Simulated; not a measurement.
# Bi2ILu4Ag, a composed functional: a self-consistent calculation at fixed positions

Program: an electronic-structure code (development build), plane waves with its own PAW datasets. The cell is disordered. It was generated, and needn't be a real material.

## Input

Lengths are in Å, energies in eV and positions fractional. Keys for the starting density, mixing and convergence are left out.

```yaml
crystal:
  lattice:
    - [7.366501, 1.278144, 0.275018]
    - [1.197318, 5.727234, 0.440515]
    - [0.468682, 0.683418, 5.645881]
  atoms:
    - { symbol: Bi, position: [0.625336, 0.91738, 0.751663] }
    - { symbol: Bi, position: [0.218381, 0.062051, 0.737807] }
    - { symbol: I, position: [0.494618, 0.416267, 0.821679] }
    - { symbol: Lu, position: [0.406785, 0.740892, 0.240302] }
    - { symbol: Lu, position: [0.190799, 0.347255, 0.215864] }
    - { symbol: Lu, position: [0.067985, 0.657694, 0.671838] }
    - { symbol: Lu, position: [0.781116, 0.922501, 0.221898] }
    - { symbol: Ag, position: [0.801765, 0.440463, 0.027896] }
kpoints:
  mp_grid: { grid: [3, 4, 3], shift: [0.5, 0.0, 0.5] }
magnetization:
  spin_polarized: false
scf:
  occupations: { method: fermi_dirac }
  lower_state_search: "off"
hamiltonian:
  pseudopotentials: { kind: paw }
  xc: { exchange: { rpw86: 0.79, slater: 0.21 }, correlation: lyp }
basis:
  ecutwfc: 420
```

## Result

- Free energy: -98648.7736 eV per cell, -12331.0967 eV per atom (its zero depends on the PAW datasets)
- Energy extrapolated to zero smearing: -98648.6517 eV per cell
- Valence electrons: 166
- k-points at the start of the run: 19
- Spin: not polarised

Electrons near each atom are the smooth valence density's integral over a sphere (radii in Å: Bi 1.40, I 1.40, Lu 1.40, Ag 1.40). The spheres may overlap, only waves up to 11 Å⁻¹ are summed, and the values aren't ionic charges.

| Atom | Electrons |
|---|---|
| Bi 1 | 13.13 |
| Bi 2 | 13.05 |
| I 3 | 15.26 |
| Lu 4 | 22.90 |
| Lu 5 | 22.92 |
| Lu 6 | 22.95 |
| Lu 7 | 22.85 |
| Ag 8 | 18.20 |

Long-wave Fourier components of the smooth valence density, as its integral over the cell times exp(-iG·r), in electrons:

| h k l | d, Å | Re | Im |
|---|---|---|---|
| 1 0 0 | 6.934 | -1.54 | -8.54 |
| 0 0 1 | 5.569 | 21.3 | -11.3 |
| 0 1 0 | 5.370 | -12.5 | 20.5 |
| 1 1 0 | 5.232 | -18.6 | 12.3 |
| 1 0 1 | 4.491 | -5.40 | 22.2 |
| 1 1 1 | 4.307 | -8.74 | -9.92 |
| 0 1 1 | 4.244 | -11.7 | -19.7 |
| 1 0 -1 | 4.207 | -11.5 | 13.3 |
| 1 -1 0 | 3.666 | 0.68 | 21.5 |
| 0 1 -1 | 3.573 | -14.1 | -11.6 |
| 2 1 0 | 3.536 | -34.1 | 22.6 |
| 2 0 0 | 3.467 | -19.7 | -5.90 |
| 1 1 -1 | 3.458 | 12.6 | -23.2 |
| 2 1 1 | 3.264 | 21.3 | 15.6 |

This state isn't known to be the ground state.
